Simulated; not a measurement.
# AsO6B2, PBE with spin-orbit coupling: a self-consistent calculation at fixed positions

Program: an electronic-structure code (development build), plane waves with its own PAW datasets. The cell is a known structure type with other elements put in, at an estimated volume. It was generated, and needn't be a real material.

## Input

Lengths are in Å, energies in eV and positions fractional. Keys for the starting density, mixing and convergence are left out.

```yaml
crystal:
  lattice:
    - [0.0, 4.170487, 0.0]
    - [5.210593, -2.085243, 0.0]
    - [1.895383, 0.0, -5.273584]
  atoms:
    - { symbol: As, position: [0.0373, 0.0, 0.0] }
    - { symbol: O, position: [0.1498, 0.2196, 0.1784] }
    - { symbol: O, position: [0.9302, 0.7804, 0.8216] }
    - { symbol: B, position: [0.4435, 0.601, 0.397] }
    - { symbol: B, position: [0.8425, 0.399, 0.603] }
    - { symbol: O, position: [0.4329, 0.8058, 0.2053] }
    - { symbol: O, position: [0.6271, 0.1942, 0.7947] }
    - { symbol: O, position: [0.7553, 0.573, 0.4039] }
    - { symbol: O, position: [0.1823, 0.427, 0.5961] }
kpoints:
  mp_grid: { grid: [5, 4, 4], shift: [0.5, 0.0, 0.0] }
magnetization:
  noncollinear: true
  spin_orbit: true
scf:
  occupations: { method: cold, width: 0.0152 }
hamiltonian:
  pseudopotentials: { kind: paw_fr }
  xc: pbe
basis:
  ecutwfc: 420
```

## Result

- Free energy: -8568.7352 eV per cell, -952.0817 eV per atom (its zero depends on the PAW datasets)
- Energy extrapolated to zero smearing: -8568.7353 eV per cell
- Valence electrons: 57
- k-points at the start of the run: 42
- Spin: spinor wavefunctions, with every site's spin moment under 0.01 μB

Electrons near each atom are the smooth valence density's integral over a sphere (radii in Å: As 1.40, O 0.95, B 1.15). The spheres may overlap, only waves up to 11 Å⁻¹ are summed, and the values aren't ionic charges.

| Atom | Electrons |
|---|---|
| As 1 | 14.47 |
| O 2 | 5.47 |
| O 3 | 5.47 |
| B 4 | 5.56 |
| B 5 | 5.56 |
| O 6 | 5.76 |
| O 7 | 5.76 |
| O 8 | 6.03 |
| O 9 | 6.03 |

Long-wave Fourier components of the smooth valence density, as its integral over the cell times exp(-iG·r), in electrons:

| h k l | d, Å | Re | Im |
|---|---|---|---|
| 0 0 1 | 5.274 | 8.03 | 0.00 |
| 0 1 0 | 4.904 | 5.15 | 0.00 |
| 0 1 1 | 4.411 | 27.8 | 0.00 |
| 1 0 0 | 3.838 | 11.7 | -1.71 |
| 1 -1 0 | 3.838 | 11.7 | -1.71 |
| 1 0 1 | 3.319 | 3.60 | 0.90 |
| 1 -1 -1 | 3.319 | 3.60 | 0.90 |
| 0 1 -1 | 3.105 | 16.3 | 0.00 |
| 1 0 -1 | 2.924 | 14.4 | -7.34 |
| 1 -1 1 | 2.924 | 14.4 | -7.34 |
| 0 1 2 | 2.741 | -4.38 | 0.00 |
| 0 0 2 | 2.637 | 0.64 | 0.00 |
| 1 1 1 | 2.601 | -5.47 | 1.80 |
| 1 -2 -1 | 2.601 | -5.47 | 1.80 |

A later search on this cell and these settings reached a state 9.1 meV per atom lower, so the state above isn't the ground state.
